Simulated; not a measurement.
# IPEu2Co2ScSn, r2SCAN: a self-consistent calculation at fixed positions

Program: an electronic-structure code (development build), plane waves with its own PAW datasets. The cell is a stack of two films. It was generated, and needn't be a real material.

## Input

Lengths are in Å, energies in eV and positions fractional. Keys for the starting density, mixing and convergence are left out.

```yaml
crystal:
  lattice:
    - [4.207582, 0.036758, -0.044444]
    - [2.135623, 3.850211, -0.053129]
    - [-0.115018, -0.092361, 11.236377]
  atoms:
    - { symbol: I, position: [0.392375, 0.268928, 0.584157] }
    - { symbol: P, position: [0.049454, 0.959135, 0.240661] }
    - { symbol: Eu, position: [0.716935, 0.601127, 0.379074] }
    - { symbol: Eu, position: [0.390005, 0.273263, 0.104527] }
    - { symbol: Co, position: [0.010557, 0.957678, 0.733061] }
    - { symbol: Co, position: [0.699746, 0.611137, 0.885387] }
    - { symbol: Sc, position: [0.359396, 0.273026, 0.807754] }
    - { symbol: Sn, position: [0.025221, 0.948943, 0.958735] }
kpoints:
  mp_grid: { grid: [5, 5, 2], shift: [0.0, 0.0, 0.0] }
magnetization:
  spin_polarized: false
scf:
  occupations: { method: fermi_dirac }
  lower_state_search: standard
hamiltonian:
  pseudopotentials: { kind: paw }
  xc: r2scan
basis:
  ecutwfc: 500
```

## Result

- Free energy: -44278.5266 eV per cell, -5534.8158 eV per atom (its zero depends on the PAW datasets)
- Energy extrapolated to zero smearing: -44278.3488 eV per cell
- Valence electrons: 115
- k-points at the start of the run: 26
- Spin: not polarised

Electrons near each atom are the smooth valence density's integral over a sphere (radii in Å: I 1.40, P 1.39, Eu 1.40, Co 1.39, Sc 1.40, Sn 1.40). The spheres may overlap, only waves up to 11 Å⁻¹ are summed, and the values aren't ionic charges.

| Atom | Electrons |
|---|---|
| I 1 | 15.23 |
| P 2 | 4.58 |
| Eu 3 | 14.73 |
| Eu 4 | 14.81 |
| Co 5 | 16.56 |
| Co 6 | 16.70 |
| Sc 7 | 9.99 |
| Sn 8 | 12.65 |

Long-wave Fourier components of the smooth valence density, as its integral over the cell times exp(-iG·r), in electrons:

| h k l | d, Å | Re | Im |
|---|---|---|---|
| 0 0 1 | 11.233 | 14.8 | 23.2 |
| 0 0 2 | 5.617 | -2.40 | 11.6 |
| 0 1 0 | 3.831 | 1.33 | -7.54 |
| 0 0 3 | 3.744 | -0.38 | -2.94 |
| 1 1 0 | 3.714 | -1.24 | 6.12 |
| 1 0 0 | 3.662 | -3.39 | 0.79 |
| 0 1 -1 | 3.644 | 4.65 | -8.40 |
| 0 1 1 | 3.608 | 6.38 | 14.5 |
| 1 1 -1 | 3.554 | 12.0 | -8.95 |
| 1 1 1 | 3.499 | 0.19 | 8.51 |
| 1 0 -1 | 3.492 | 1.57 | -9.22 |
| 1 0 1 | 3.471 | 9.13 | 7.99 |
| 0 1 -2 | 3.189 | 20.2 | 12.0 |
| 0 1 2 | 3.142 | -38.2 | -17.7 |

This state isn't known to be the ground state.
